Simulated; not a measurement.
# Se4Ga4, PBE with spin-orbit coupling: a self-consistent calculation at fixed positions

Program: an electronic-structure code (development build), plane waves with its own PAW datasets. The cell is a crystal's, with a point defect. It was generated, and needn't be a real material.

## Input

Lengths are in Å, energies in eV and positions fractional. Keys for the starting density, mixing and convergence are left out.

```yaml
crystal:
  lattice:
    - [1.881873, 3.218437, 0.039636]
    - [-1.850976, 3.200598, -0.003755]
    - [0.184541, 0.088106, 15.987142]
  atoms:
    - { symbol: Se, position: [0.629736, 0.734774, 0.149893] }
    - { symbol: Se, position: [0.725331, 0.645668, 0.843307] }
    - { symbol: Ga, position: [0.282811, 0.361968, 0.427119] }
    - { symbol: Se, position: [0.330915, 0.429223, 0.584792] }
    - { symbol: Ga, position: [0.053808, 0.932133, 0.07635] }
    - { symbol: Ga, position: [0.002298, 0.027129, 0.90847] }
    - { symbol: Ga, position: [0.977262, 0.071884, 0.331016] }
    - { symbol: Se, position: [0.027411, 0.980643, 0.668358] }
kpoints:
  mp_grid: { grid: [6, 6, 2], shift: [0.0, 0.0, 0.5] }
magnetization:
  noncollinear: true
  spin_orbit: true
scf:
  occupations: { method: fermi_dirac, width: 0.0348 }
hamiltonian:
  pseudopotentials: { kind: paw_fr }
  xc: pbe
total_charge: -1
basis:
  ecutwfc: 420
```

## Result

- Free energy: -37000.2114 eV per cell, -4625.0264 eV per atom (its zero depends on the PAW datasets)
- Energy extrapolated to zero smearing: -37000.1991 eV per cell
- Valence electrons: 117
- k-points at the start of the run: 36
- Spin: spinor wavefunctions, with every site's spin moment under 0.01 μB

Electrons near each atom are the smooth valence density's integral over a sphere (radii in Å: Se 1.40, Ga 1.40). The spheres may overlap, only waves up to 11 Å⁻¹ are summed, and the values aren't ionic charges.

| Atom | Electrons |
|---|---|
| Se 1 | 15.18 |
| Se 2 | 15.25 |
| Ga 3 | 12.01 |
| Se 4 | 15.21 |
| Ga 5 | 12.24 |
| Ga 6 | 12.32 |
| Ga 7 | 11.88 |
| Se 8 | 15.20 |

Long-wave Fourier components of the smooth valence density, as its integral over the cell times exp(-iG·r), in electrons:

| h k l | d, Å | Re | Im |
|---|---|---|---|
| 0 0 1 | 15.983 | 1.01 | 6.32 |
| 0 0 2 | 7.992 | 2.00 | -5.23 |
| 0 0 3 | 5.328 | -3.65 | 1.05 |
| 0 0 4 | 3.996 | -49.2 | -2.32 |
| 1 0 0 | 3.240 | 21.8 | -3.35 |
| 0 1 0 | 3.213 | 13.2 | 7.99 |
| 1 1 0 | 3.209 | 18.4 | -2.56 |
| 0 0 5 | 3.197 | -8.80 | -7.13 |
| 1 0 1 | 3.191 | 6.43 | 30.7 |
| 1 0 -1 | 3.159 | 6.82 | 19.6 |
| 0 1 -1 | 3.159 | 16.7 | 29.3 |
| 1 1 1 | 3.153 | -1.17 | -19.6 |
| 0 1 1 | 3.141 | 14.1 | 21.6 |
| 1 1 -1 | 3.140 | 5.09 | -29.8 |

This state isn't known to be the ground state.
